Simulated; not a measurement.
# Th2, PBE: a self-consistent calculation at fixed positions

Program: an electronic-structure code (development build), plane waves with its own PAW datasets. The cell is strained, with displaced atoms. It was generated, and needn't be a real material.

## Input

Lengths are in Å, energies in eV and positions fractional. Keys for the starting density, mixing and convergence are left out.

```yaml
crystal:
  lattice:
    - [-2.595233, 5.210746, 2.632251]
    - [2.596319, 0.002687, 2.627962]
    - [2.557407, 2.56566, 0.0416]
  atoms:
    - { symbol: Th, position: [0.007202, 0.974006, 0.955046] }
    - { symbol: Th, position: [0.509691, 0.507338, 0.099682] }
kpoints:
  mp_grid: { grid: [3, 6, 6], shift: [0.5, 0.5, 0.0] }
magnetization:
  spin_polarized: false
scf:
  occupations: { method: fermi_dirac }
  lower_state_search: "off"
hamiltonian:
  pseudopotentials: { kind: paw }
  xc: pbe
basis:
  ecutwfc: 420
```

## Result

- Free energy: -26467.1202 eV per cell, -13233.5601 eV per atom (its zero depends on the PAW datasets)
- Energy extrapolated to zero smearing: -26467.0557 eV per cell
- Valence electrons: 24
- k-points at the start of the run: 54
- Spin: not polarised

Electrons near each atom are the smooth valence density's integral over a sphere (radii in Å: Th 1.40). The spheres may overlap, only waves up to 11 Å⁻¹ are summed, and the values aren't ionic charges.

| Atom | Electrons |
|---|---|
| Th 1 | 8.58 |
| Th 2 | 8.58 |

Long-wave Fourier components of the smooth valence density, as its integral over the cell times exp(-iG·r), in electrons:

| h k l | d, Å | Re | Im |
|---|---|---|---|
| 1 0 0 | 6.013 | 0.01 | 0.14 |
| 0 1 0 | 3.142 | -0.05 | 0.86 |
| 0 1 1 | 3.116 | 0.48 | 4.26 |
| 1 0 1 | 3.087 | 0.79 | 3.45 |
| 1 1 1 | 3.007 | 6.22 | -1.04 |
| 2 0 0 | 3.007 | 7.44 | -0.79 |
| 1 -1 0 | 3.003 | 7.43 | -0.83 |
| 0 0 1 | 2.944 | 6.33 | -1.10 |
| 1 1 0 | 2.608 | 5.34 | 0.03 |
| 2 0 1 | 2.584 | 4.49 | -1.28 |
| 1 -1 -1 | 2.576 | 4.42 | 0.27 |
| 2 1 1 | 2.401 | 0.50 | 2.26 |
| 2 -1 0 | 2.386 | -0.06 | -0.37 |
| 1 0 -1 | 2.349 | 0.20 | -1.72 |

This state isn't known to be the ground state.
